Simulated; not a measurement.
# Sc3SnB, a composed functional: a self-consistent calculation at fixed positions

Program: an electronic-structure code (development build), plane waves with its own PAW datasets. The cell is strained, with displaced atoms. It was generated, and needn't be a real material.

## Input

Lengths are in Å, energies in eV and positions fractional. Keys for the starting density, mixing and convergence are left out.

```yaml
crystal:
  lattice:
    - [4.646929, -0.001392, 0.005579]
    - [-0.001392, 4.638154, -0.00954]
    - [0.005579, -0.00954, 4.649812]
  atoms:
    - { symbol: Sc, position: [0.002017, 0.480054, 0.508442] }
    - { symbol: Sc, position: [0.488618, 0.03171, 0.526668] }
    - { symbol: Sc, position: [0.489978, 0.488238, 0.994795] }
    - { symbol: Sn, position: [0.976974, 0.017293, 0.999091] }
    - { symbol: B, position: [0.484287, 0.497842, 0.52676] }
kpoints:
  mp_grid: { grid: [4, 4, 4], shift: [0.0, 0.5, 0.5] }
magnetization:
  spin_polarized: false
scf:
  occupations: { method: fermi_dirac }
  lower_state_search: "off"
hamiltonian:
  pseudopotentials: { kind: paw }
  xc: { exchange: rpw86, correlation: lyp }
basis:
  ecutwfc: 420
```

## Result

- Free energy: -12700.5331 eV per cell, -2540.1066 eV per atom (its zero depends on the PAW datasets)
- Energy extrapolated to zero smearing: -12700.5114 eV per cell
- Valence electrons: 50
- k-points at the start of the run: 32
- Spin: not polarised

Electrons near each atom are the smooth valence density's integral over a sphere (radii in Å: Sc 1.40, Sn 1.40, B 1.15). The spheres may overlap, only waves up to 11 Å⁻¹ are summed, and the values aren't ionic charges.

| Atom | Electrons |
|---|---|
| Sc 1 | 9.66 |
| Sc 2 | 9.70 |
| Sc 3 | 9.68 |
| Sn 4 | 12.40 |
| B 5 | 3.05 |

Long-wave Fourier components of the smooth valence density, as its integral over the cell times exp(-iG·r), in electrons:

| h k l | d, Å | Re | Im |
|---|---|---|---|
| 0 0 1 | 4.650 | 0.24 | 2.64 |
| 1 0 0 | 4.647 | 0.00 | 0.08 |
| 0 1 0 | 4.638 | -0.07 | -4.62 |
| 1 0 1 | 3.291 | 3.83 | 0.33 |
| 0 1 -1 | 3.291 | 3.73 | 0.52 |
| 1 -1 0 | 3.284 | 3.94 | 1.40 |
| 1 0 -1 | 3.283 | 3.58 | 2.89 |
| 1 1 0 | 3.282 | 3.93 | 1.61 |
| 0 1 1 | 3.277 | 4.31 | 1.03 |
| 1 -1 1 | 2.688 | 23.0 | 1.63 |
| 1 1 -1 | 2.683 | 23.2 | 1.61 |
| 1 1 1 | 2.680 | 22.9 | 0.01 |
| 1 -1 -1 | 2.676 | 22.5 | 3.17 |
| 0 0 2 | 2.325 | 21.5 | -2.15 |

This state isn't known to be the ground state.
